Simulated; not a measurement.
# LaCu2, a composed functional: a self-consistent calculation at fixed positions

Program: an electronic-structure code (development build), plane waves with its own PAW datasets. The cell is strained, with displaced atoms. It was generated, and needn't be a real material.

## Input

Lengths are in Å, energies in eV and positions fractional. Keys for the starting density, mixing and convergence are left out.

```yaml
crystal:
  lattice:
    - [2.17385, 3.774999, 0.110675]
    - [-2.221101, 3.802279, 0.028568]
    - [0.072167, 0.07066, 3.769857]
  atoms:
    - { symbol: La, position: [0.998201, 0.995351, 0.987516], spin: 0.0 }
    - { symbol: Cu, position: [0.333881, 0.337706, 0.499699], spin: 1.0 }
    - { symbol: Cu, position: [0.660061, 0.666143, 0.507367], spin: 1.0 }
kpoints:
  mp_grid: { grid: [3, 3, 3], shift: [0, 0, 0] }
magnetization:
  spin_polarized: true
scf:
  occupations: { method: fermi_dirac }
hamiltonian:
  pseudopotentials: { kind: paw }
  xc: { exchange: pbe, correlation: pbe, exx: { coeff: 0.168 } }
basis:
  ecutwfc: 420
```

## Result

The hybrid ran on the mesh above. Its free energy and density were then corrected to a 5×5×5 mesh, by adding the change that a PBE run showed between the two meshes.

- Free energy: -19501.9929 eV per cell, -6500.6643 eV per atom (its zero depends on the PAW datasets)
- Valence electrons: 49
- k-points at the start of the run: 14
- Spin: collinear, with every site's spin moment under 0.01 μB

Electrons near each atom are the smooth valence density's integral over a sphere (radii in Å: La 1.40, Cu 1.40). The spheres may overlap, only waves up to 11 Å⁻¹ are summed, and the values aren't ionic charges.

| Atom | Electrons |
|---|---|
| La 1 | 8.22 |
| Cu 2 | 18.57 |
| Cu 3 | 18.57 |

Long-wave Fourier components of the smooth valence density, as its integral over the cell times exp(-iG·r), in electrons:

| h k l | d, Å | Re | Im |
|---|---|---|---|
| 0 1 0 | 3.822 | -10.8 | 0.37 |
| 1 1 0 | 3.786 | -9.36 | 0.12 |
| 1 0 0 | 3.777 | -11.0 | -0.26 |
| 0 0 1 | 3.766 | -26.5 | 1.15 |
| 1 0 1 | 2.738 | 17.2 | 0.25 |
| 1 1 1 | 2.722 | 16.9 | 0.18 |
| 0 1 -1 | 2.702 | 18.0 | -0.01 |
| 0 1 1 | 2.663 | 16.7 | -0.13 |
| 1 1 -1 | 2.622 | 15.2 | 0.24 |
| 1 0 -1 | 2.601 | 17.7 | 0.41 |
| 1 2 0 | 2.201 | 26.3 | 0.01 |
| 1 -1 0 | 2.196 | 26.3 | 0.73 |
| 2 1 0 | 2.176 | 26.0 | 0.73 |
| 1 -1 1 | 1.929 | -20.8 | -0.12 |

This state isn't known to be the ground state.
